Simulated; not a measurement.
# O4K2Lu2, r2SCAN: a self-consistent calculation at fixed positions

Program: an electronic-structure code (development build), plane waves with its own PAW datasets. The cell is a known structure type with other elements put in, at an estimated volume. It was generated, and needn't be a real material.

## Input

Lengths are in Å, energies in eV and positions fractional. Keys for the starting density, mixing and convergence are left out.

```yaml
crystal:
  lattice:
    - [4.028333, 0.0, 0.0]
    - [0.0, 4.028333, 0.0]
    - [0.0, 0.0, 8.358976]
  atoms:
    - { symbol: O, position: [0.75, 0.25, 0.0] }
    - { symbol: O, position: [0.25, 0.75, 0.0] }
    - { symbol: K, position: [0.25, 0.25, 0.6598] }
    - { symbol: K, position: [0.75, 0.75, 0.3402] }
    - { symbol: Lu, position: [0.25, 0.25, 0.0768] }
    - { symbol: Lu, position: [0.75, 0.75, 0.9232] }
    - { symbol: O, position: [0.25, 0.25, 0.3188] }
    - { symbol: O, position: [0.75, 0.75, 0.6812] }
kpoints:
  mp_grid: { grid: [5, 5, 2], shift: [0.5, 0.5, 0.0] }
magnetization:
  spin_polarized: false
scf:
  occupations: { method: fermi_dirac }
  lower_state_search: "off"
hamiltonian:
  pseudopotentials: { kind: paw }
  xc: r2scan
basis:
  ecutwfc: 500
```

## Result

- Free energy: -34857.9081 eV per cell, -4357.2385 eV per atom (its zero depends on the PAW datasets)
- Energy extrapolated to zero smearing: -34857.9081 eV per cell
- Valence electrons: 92
- k-points at the start of the run: 12
- Spin: not polarised

Electrons near each atom are the smooth valence density's integral over a sphere (radii in Å: O 0.95, K 1.40, Lu 1.40). The spheres may overlap, only waves up to 11 Å⁻¹ are summed, and the values aren't ionic charges.

| Atom | Electrons |
|---|---|
| O 1 | 5.90 |
| O 2 | 5.90 |
| K 3 | 7.85 |
| K 4 | 7.85 |
| Lu 5 | 23.63 |
| Lu 6 | 23.63 |
| O 7 | 5.64 |
| O 8 | 5.64 |

Long-wave Fourier components of the smooth valence density, as its integral over the cell times exp(-iG·r), in electrons:

| h k l | d, Å | Re | Im |
|---|---|---|---|
| 0 0 1 | 8.359 | 39.4 | 0.00 |
| 0 0 2 | 4.179 | 21.0 | 0.00 |
| 0 1 1 | 3.629 | -17.1 | 0.00 |
| 0 1 -1 | 3.629 | 17.1 | 0.00 |
| 1 0 1 | 3.629 | -17.1 | 0.00 |
| 1 0 -1 | 3.629 | 17.1 | 0.00 |
| 0 1 2 | 2.900 | -29.9 | 0.00 |
| 0 1 -2 | 2.900 | 29.9 | 0.00 |
| 1 0 2 | 2.900 | -29.9 | 0.00 |
| 1 0 -2 | 2.900 | 29.9 | 0.00 |
| 1 1 0 | 2.849 | -43.1 | 0.00 |
| 1 -1 0 | 2.849 | 43.1 | 0.00 |
| 0 0 3 | 2.786 | 30.9 | 0.00 |
| 1 1 1 | 2.696 | -11.8 | 0.00 |

This state isn't known to be the ground state.
